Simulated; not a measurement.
# Pb2I4, r2SCAN: a self-consistent calculation at fixed positions

Program: an electronic-structure code (development build), plane waves with its own PAW datasets. The cell is strained, with displaced atoms. It was generated, and needn't be a real material.

## Input

Lengths are in Å, energies in eV and positions fractional. Keys for the starting density, mixing and convergence are left out.

```yaml
crystal:
  lattice:
    - [7.186109, 4.286792, -0.11114]
    - [-2.249251, 4.033707, 0.103591]
    - [4.559088, 0.211667, 6.690873]
  atoms:
    - { symbol: Pb, position: [0.994609, 0.998093, 0.009183] }
    - { symbol: Pb, position: [0.494508, 0.498525, 0.001642] }
    - { symbol: I, position: [0.067953, 0.583726, 0.202838] }
    - { symbol: I, position: [0.56923, 0.10574, 0.213075] }
    - { symbol: I, position: [0.434324, 0.905692, 0.802118] }
    - { symbol: I, position: [0.930609, 0.413261, 0.797987] }
kpoints:
  mp_grid: { grid: [3, 4, 3], shift: [0.0, 0.5, 0.5] }
magnetization:
  spin_polarized: false
scf:
  occupations: { method: fermi_dirac }
  lower_state_search: "off"
hamiltonian:
  pseudopotentials: { kind: paw }
  xc: r2scan
basis:
  ecutwfc: 500
```

## Result

- Free energy: -53956.9161 eV per cell, -8992.8194 eV per atom (its zero depends on the PAW datasets)
- Energy extrapolated to zero smearing: -53956.9161 eV per cell
- Valence electrons: 96
- k-points at the start of the run: 18
- Spin: not polarised

Electrons near each atom are the smooth valence density's integral over a sphere (radii in Å: Pb 1.40, I 1.40). The spheres may overlap, only waves up to 11 Å⁻¹ are summed, and the values aren't ionic charges.

| Atom | Electrons |
|---|---|
| Pb 1 | 11.94 |
| Pb 2 | 11.94 |
| I 3 | 15.17 |
| I 4 | 15.15 |
| I 5 | 15.17 |
| I 6 | 15.15 |

Long-wave Fourier components of the smooth valence density, as the integral over the cell of the density times exp(-iG·r), in electrons:

| h k l | d, Å | Re | Im |
|---|---|---|---|
| 1 0 0 | 7.212 | -0.10 | 0.44 |
| 1 0 1 | 7.032 | 0.34 | -0.81 |
| 0 0 1 | 6.791 | 41.1 | -1.23 |
| 0 1 0 | 4.430 | -1.35 | -0.95 |
| 0 1 -1 | 4.309 | 1.21 | 0.50 |
| 2 0 1 | 4.181 | -8.00 | 1.52 |
| 1 1 0 | 4.091 | -7.73 | 1.23 |
| 1 0 -1 | 4.029 | 0.48 | -0.05 |
| 1 -1 1 | 3.989 | -2.57 | 0.14 |
| 1 0 2 | 3.935 | -0.05 | -3.48 |
| 2 0 0 | 3.606 | 48.1 | 0.97 |
| 1 1 1 | 3.546 | 47.6 | -1.20 |
| 1 -1 0 | 3.521 | -28.1 | -0.04 |
| 2 0 2 | 3.516 | -26.8 | 2.51 |

This state isn't known to be the ground state.
